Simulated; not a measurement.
# F4, revPBE: a self-consistent calculation at fixed positions

Program: an electronic-structure code (development build), plane waves with its own PAW datasets. The cell is strained, with displaced atoms. It was generated, and needn't be a real material.

## Input

Lengths are in Å, energies in eV and positions fractional. Keys for the starting density, mixing and convergence are left out.

```yaml
crystal:
  lattice:
    - [2.703351, 1.654024, 0.104328]
    - [2.72263, -1.686353, -0.040843]
    - [1.433153, -0.324157, -7.221556]
  atoms:
    - { symbol: F, position: [0.050611, 0.0442, 0.894794] }
    - { symbol: F, position: [0.953106, 0.911646, 0.111397] }
    - { symbol: F, position: [0.474543, 0.559713, 0.407052] }
    - { symbol: F, position: [0.500638, 0.513379, 0.613167] }
kpoints:
  mp_grid: { grid: [6, 6, 3], shift: [0.5, 0.0, 0.0] }
magnetization:
  spin_polarized: false
scf:
  occupations: { method: fermi_dirac, width: 0.0219 }
  lower_state_search: "off"
hamiltonian:
  pseudopotentials: { kind: paw }
  xc: revpbe
basis:
  ecutwfc: 420
```

## Result

- Free energy: -3228.3230 eV per cell, -807.0807 eV per atom (its zero depends on the PAW datasets)
- Energy extrapolated to zero smearing: -3228.3230 eV per cell
- Valence electrons: 28
- k-points at the start of the run: 54
- Spin: not polarised

Electrons near each atom are the smooth valence density's integral over a sphere (radii in Å: F 0.96). The spheres may overlap, only waves up to 11 Å⁻¹ are summed, and the values aren't ionic charges.

| Atom | Electrons |
|---|---|
| F 1 | 6.40 |
| F 2 | 6.40 |
| F 3 | 6.48 |
| F 4 | 6.48 |

Long-wave Fourier components of the smooth valence density, as its integral over the cell times exp(-iG·r), in electrons:

| h k l | d, Å | Re | Im |
|---|---|---|---|
| 0 0 1 | 7.217 | -0.23 | 0.47 |
| 0 0 2 | 3.609 | 5.47 | -0.49 |
| 1 0 0 | 2.832 | -0.40 | -0.89 |
| 0 1 0 | 2.819 | -0.56 | 3.53 |
| 0 1 1 | 2.792 | 17.9 | -1.39 |
| 1 1 0 | 2.667 | 16.8 | -0.53 |
| 1 1 1 | 2.666 | 1.68 | 2.76 |
| 1 0 1 | 2.657 | 16.2 | -0.17 |
| 1 0 -1 | 2.615 | 13.3 | 1.18 |
| 0 1 -1 | 2.486 | 10.6 | -0.41 |
| 0 1 2 | 2.432 | 1.81 | 1.84 |
| 0 0 3 | 2.406 | -0.87 | -0.42 |
| 1 1 -1 | 2.365 | -5.23 | 0.81 |
| 1 1 2 | 2.361 | 9.94 | -0.19 |

This state isn't known to be the ground state.
